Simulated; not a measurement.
# As2Zn2, r2SCANh: a self-consistent calculation at fixed positions

Program: an electronic-structure code (development build), plane waves with its own PAW datasets. The cell is a known structure type with other elements put in, then strained and with its atoms displaced. It was generated, and needn't be a real material.

## Input

Lengths are in Å, energies in eV and positions fractional. Keys for the starting density, mixing and convergence are left out.

```yaml
crystal:
  lattice:
    - [-0.031453, 3.521805, 3.478101]
    - [3.534355, -0.049208, 3.495857]
    - [3.407491, 3.412696, 0.077656]
  atoms:
    - { symbol: As, position: [0.015094, 0.066524, 0.948462] }
    - { symbol: As, position: [0.239716, 0.256203, 0.29816] }
    - { symbol: Zn, position: [0.477934, 0.466374, 0.546242] }
    - { symbol: Zn, position: [0.752753, 0.727321, 0.725977] }
kpoints:
  mp_grid: { grid: [3, 3, 3], shift: [0, 0, 0] }
magnetization:
  spin_polarized: false
scf:
  occupations: { method: fermi_dirac }
hamiltonian:
  pseudopotentials: { kind: paw }
  xc: r2scanh
basis:
  ecutwfc: 500
```

## Result

The hybrid ran on the mesh above. Its free energy and density were then corrected to a 5×5×5 mesh, by adding the change that an r2SCAN run showed between the two meshes.

- Free energy: -16376.3747 eV per cell, -4094.0937 eV per atom (its zero depends on the PAW datasets)
- Valence electrons: 54
- k-points at the start of the run: 14
- Spin: not polarised

Electrons near each atom are the smooth valence density's integral over a sphere (radii in Å: As 1.40, Zn 1.40). The spheres may overlap, only waves up to 11 Å⁻¹ are summed, and the values aren't ionic charges.

| Atom | Electrons |
|---|---|
| As 1 | 13.82 |
| As 2 | 13.81 |
| Zn 3 | 10.95 |
| Zn 4 | 10.95 |

Long-wave Fourier components of the smooth valence density, as its integral over the cell times exp(-iG·r), in electrons:

| h k l | d, Å | Re | Im |
|---|---|---|---|
| 0 1 0 | 4.086 | -0.51 | -9.04 |
| 1 0 0 | 4.058 | 3.08 | -4.55 |
| 1 1 1 | 4.011 | 7.75 | -0.73 |
| 0 0 1 | 3.893 | -3.00 | 4.73 |
| 1 0 1 | 3.489 | 0.01 | 2.51 |
| 0 1 1 | 3.483 | 0.95 | -0.70 |
| 1 1 0 | 3.447 | -1.89 | -3.69 |
| 1 -1 0 | 2.523 | 32.1 | 1.93 |
| 1 2 1 | 2.485 | 29.5 | -2.56 |
| 2 1 1 | 2.475 | 31.3 | -0.84 |
| 0 1 -1 | 2.430 | 28.4 | -0.03 |
| 1 0 -1 | 2.416 | 29.7 | 1.43 |
| 1 1 2 | 2.410 | 29.4 | -2.16 |
| 0 2 1 | 2.139 | 5.62 | -3.66 |

This state isn't known to be the ground state.
